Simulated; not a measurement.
# Ir2Tl4, a composed functional: a self-consistent calculation at fixed positions

Program: an electronic-structure code (development build), plane waves with its own PAW datasets. The cell is a known structure type with other elements put in, at an estimated volume. It was generated, and needn't be a real material.

## Input

Lengths are in Å, energies in eV and positions fractional. Keys for the starting density, mixing and convergence are left out.

```yaml
crystal:
  lattice:
    - [6.063459, 0.0, 0.0]
    - [0.0, 6.063459, 0.0]
    - [0.0, 0.0, 4.251191]
  atoms:
    - { symbol: Ir, position: [0.0, 0.0, 0.0] }
    - { symbol: Ir, position: [0.5, 0.5, 0.5] }
    - { symbol: Tl, position: [0.3077, 0.3077, 0.0] }
    - { symbol: Tl, position: [0.1923, 0.8077, 0.5] }
    - { symbol: Tl, position: [0.6923, 0.6923, 0.0] }
    - { symbol: Tl, position: [0.8077, 0.1923, 0.5] }
kpoints:
  mp_grid: { grid: [3, 3, 4], shift: [0.5, 0.5, 0.5] }
magnetization:
  spin_polarized: false
scf:
  occupations: { method: fermi_dirac }
  lower_state_search: "off"
hamiltonian:
  pseudopotentials: { kind: paw }
  xc:
    exchange: { pbe: { weight: 1.0, kappa: 0.989, mu: 0.2661 } }
    correlation: pbe
basis:
  ecutwfc: 420
```

## Result

- Free energy: -70135.1979 eV per cell, -11689.1997 eV per atom (its zero depends on the PAW datasets)
- Energy extrapolated to zero smearing: -70135.1631 eV per cell
- Valence electrons: 86
- k-points at the start of the run: 6
- Spin: not polarised

Electrons near each atom are the smooth valence density's integral over a sphere (radii in Å: Ir 1.40, Tl 1.40). The spheres may overlap, only waves up to 11 Å⁻¹ are summed, and the values aren't ionic charges.

| Atom | Electrons |
|---|---|
| Ir 1 | 16.10 |
| Ir 2 | 16.10 |
| Tl 3 | 11.41 |
| Tl 4 | 11.41 |
| Tl 5 | 11.41 |
| Tl 6 | 11.41 |

Long-wave Fourier components of the smooth valence density, as its integral over the cell times exp(-iG·r), in electrons:

| h k l | d, Å | Re | Im |
|---|---|---|---|
| 1 1 0 | 4.287 | 30.8 | 0.00 |
| 1 -1 0 | 4.287 | 30.8 | 0.00 |
| 0 1 1 | 3.481 | 11.6 | 0.00 |
| 0 1 -1 | 3.481 | 11.6 | 0.00 |
| 1 0 1 | 3.481 | 11.6 | 0.00 |
| 1 0 -1 | 3.481 | 11.6 | 0.00 |
| 0 2 0 | 3.032 | -0.85 | 0.00 |
| 2 0 0 | 3.032 | -0.85 | 0.00 |
| 1 1 1 | 3.019 | -24.2 | 0.00 |
| 1 1 -1 | 3.019 | -24.2 | 0.00 |
| 1 -1 1 | 3.019 | 24.2 | 0.00 |
| 1 -1 -1 | 3.019 | 24.2 | 0.00 |
| 1 2 0 | 2.712 | 15.2 | 0.00 |
| 1 -2 0 | 2.712 | -15.2 | 0.00 |

This state isn't known to be the ground state.
